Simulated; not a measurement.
# Rb2O2Co, HSE06: a self-consistent calculation at fixed positions

Program: an electronic-structure code (development build), plane waves with its own PAW datasets. The cell is a known structure type with other elements put in, at an estimated volume. It was generated, and needn't be a real material.

## Input

Lengths are in Å, energies in eV and positions fractional. Keys for the starting density, mixing and convergence are left out.

```yaml
crystal:
  lattice:
    - [0.0, 4.22926, 0.0]
    - [4.22926, 0.0, 0.0]
    - [2.11463, 2.11463, -6.67281]
  atoms:
    - { symbol: Rb, position: [0.3451, 0.3451, 0.3098] }
    - { symbol: Rb, position: [0.6549, 0.6549, 0.6902] }
    - { symbol: O, position: [0.1273, 0.1273, 0.7454] }
    - { symbol: O, position: [0.8727, 0.8727, 0.2546] }
    - { symbol: Co, position: [0.0, 0.0, 0.0] }
kpoints:
  mp_grid: { grid: [3, 3, 2], shift: [0, 0, 0] }
magnetization:
  spin_polarized: false
scf:
  occupations: { method: fermi_dirac }
hamiltonian:
  pseudopotentials: { kind: paw }
  xc: hse06
basis:
  ecutwfc: 420
```

## Result

The hybrid ran on the mesh above. Its free energy and density were then corrected to a 5×5×3 mesh, by adding the change that a PBE run showed between the two meshes.

- Free energy: -12797.2313 eV per cell, -2559.4463 eV per atom (its zero depends on the PAW datasets)
- Valence electrons: 47
- k-points at the start of the run: 8
- Spin: not polarised

Electrons near each atom are the smooth valence density's integral over a sphere (radii in Å: Rb 1.40, O 0.95, Co 1.39). The spheres may overlap, only waves up to 11 Å⁻¹ are summed, and the values aren't ionic charges.

| Atom | Electrons |
|---|---|
| Rb 1 | 7.47 |
| Rb 2 | 7.47 |
| O 3 | 5.65 |
| O 4 | 5.65 |
| Co 5 | 17.70 |

Long-wave Fourier components of the smooth valence density, as its integral over the cell times exp(-iG·r), in electrons:

| h k l | d, Å | Re | Im |
|---|---|---|---|
| 0 0 1 | 6.673 | 10.1 | 0.00 |
| 0 1 0 | 4.032 | 15.1 | 0.00 |
| 0 1 1 | 4.032 | 15.1 | 0.00 |
| 1 0 0 | 4.032 | 15.1 | 0.00 |
| 1 0 1 | 4.032 | 15.1 | 0.00 |
| 0 0 2 | 3.336 | -3.46 | 0.00 |
| 0 1 2 | 3.065 | 14.2 | 0.00 |
| 0 1 -1 | 3.065 | 14.2 | 0.00 |
| 1 0 2 | 3.065 | 14.2 | 0.00 |
| 1 0 -1 | 3.065 | 14.2 | 0.00 |
| 1 1 1 | 2.990 | 29.7 | 0.00 |
| 1 -1 0 | 2.990 | 29.9 | 0.00 |
| 1 1 0 | 2.729 | 8.74 | 0.00 |
| 1 1 2 | 2.729 | 8.74 | 0.00 |

This state isn't known to be the ground state.
